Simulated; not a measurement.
# B4Mg4Se2, r2SCAN: a self-consistent calculation at fixed positions

Program: an electronic-structure code (development build), plane waves with its own PAW datasets. The cell is a known structure type with other elements put in, then strained and with its atoms displaced. It was generated, and needn't be a real material.

## Input

Lengths are in Å, energies in eV and positions fractional. Keys for the starting density, mixing and convergence are left out.

```yaml
crystal:
  lattice:
    - [0.102321, 4.741383, 3.015778]
    - [0.065535, -4.766233, 3.054919]
    - [5.323166, 0.033739, -2.882159]
  atoms:
    - { symbol: B, position: [0.347988, 0.666816, 0.041564] }
    - { symbol: B, position: [0.685792, 0.330681, 0.015371] }
    - { symbol: B, position: [0.424668, 0.536401, 0.489685] }
    - { symbol: B, position: [0.094896, 0.953964, 0.506988] }
    - { symbol: Mg, position: [0.382877, 0.361129, 0.732595] }
    - { symbol: Mg, position: [0.648631, 0.668991, 0.255593] }
    - { symbol: Mg, position: [0.410805, 0.904617, 0.778531] }
    - { symbol: Mg, position: [0.113821, 0.636937, 0.248462] }
    - { symbol: Se, position: [0.043625, 0.023882, 0.003019] }
    - { symbol: Se, position: [0.718319, 0.247583, 0.508064] }
kpoints:
  mp_grid: { grid: [4, 4, 4], shift: [0.0, 0.5, 0.0] }
magnetization:
  spin_polarized: false
scf:
  occupations: { method: fermi_dirac }
  lower_state_search: "off"
hamiltonian:
  pseudopotentials: { kind: paw }
  xc: r2scan
basis:
  ecutwfc: 500
```

## Result

- Free energy: -19273.5120 eV per cell, -1927.3512 eV per atom (its zero depends on the PAW datasets)
- Energy extrapolated to zero smearing: -19273.4330 eV per cell
- Valence electrons: 84
- k-points at the start of the run: 32
- Spin: not polarised

Electrons near each atom are the smooth valence density's integral over a sphere (radii in Å: B 1.15, Mg 1.40, Se 1.40). The spheres may overlap, only waves up to 11 Å⁻¹ are summed, and the values aren't ionic charges.

| Atom | Electrons |
|---|---|
| B 1 | 2.62 |
| B 2 | 2.54 |
| B 3 | 2.49 |
| B 4 | 2.56 |
| Mg 5 | 9.73 |
| Mg 6 | 9.74 |
| Mg 7 | 9.34 |
| Mg 8 | 9.63 |
| Se 9 | 14.74 |
| Se 10 | 14.76 |

Long-wave Fourier components of the smooth valence density, as its integral over the cell times exp(-iG·r), in electrons:

| h k l | d, Å | Re | Im |
|---|---|---|---|
| 0 0 1 | 5.401 | 0.34 | -0.65 |
| 1 -1 0 | 4.754 | 0.89 | -5.16 |
| 0 1 0 | 4.715 | 3.26 | -2.34 |
| 1 0 0 | 4.700 | -3.95 | -1.34 |
| 0 1 -1 | 4.560 | -3.54 | 0.19 |
| 1 0 -1 | 4.518 | 2.99 | -0.44 |
| 1 -1 1 | 3.583 | 18.2 | 0.71 |
| 1 -1 -1 | 3.554 | 15.9 | 1.77 |
| 1 1 -1 | 3.032 | -0.72 | -8.23 |
| 1 0 1 | 3.014 | 19.9 | -24.7 |
| 0 1 1 | 3.009 | 24.8 | 19.2 |
| 0 1 -2 | 2.890 | 20.1 | -24.2 |
| 1 0 -2 | 2.871 | 16.0 | 14.7 |
| 1 -2 0 | 2.740 | 5.99 | -2.86 |

This state isn't known to be the ground state.
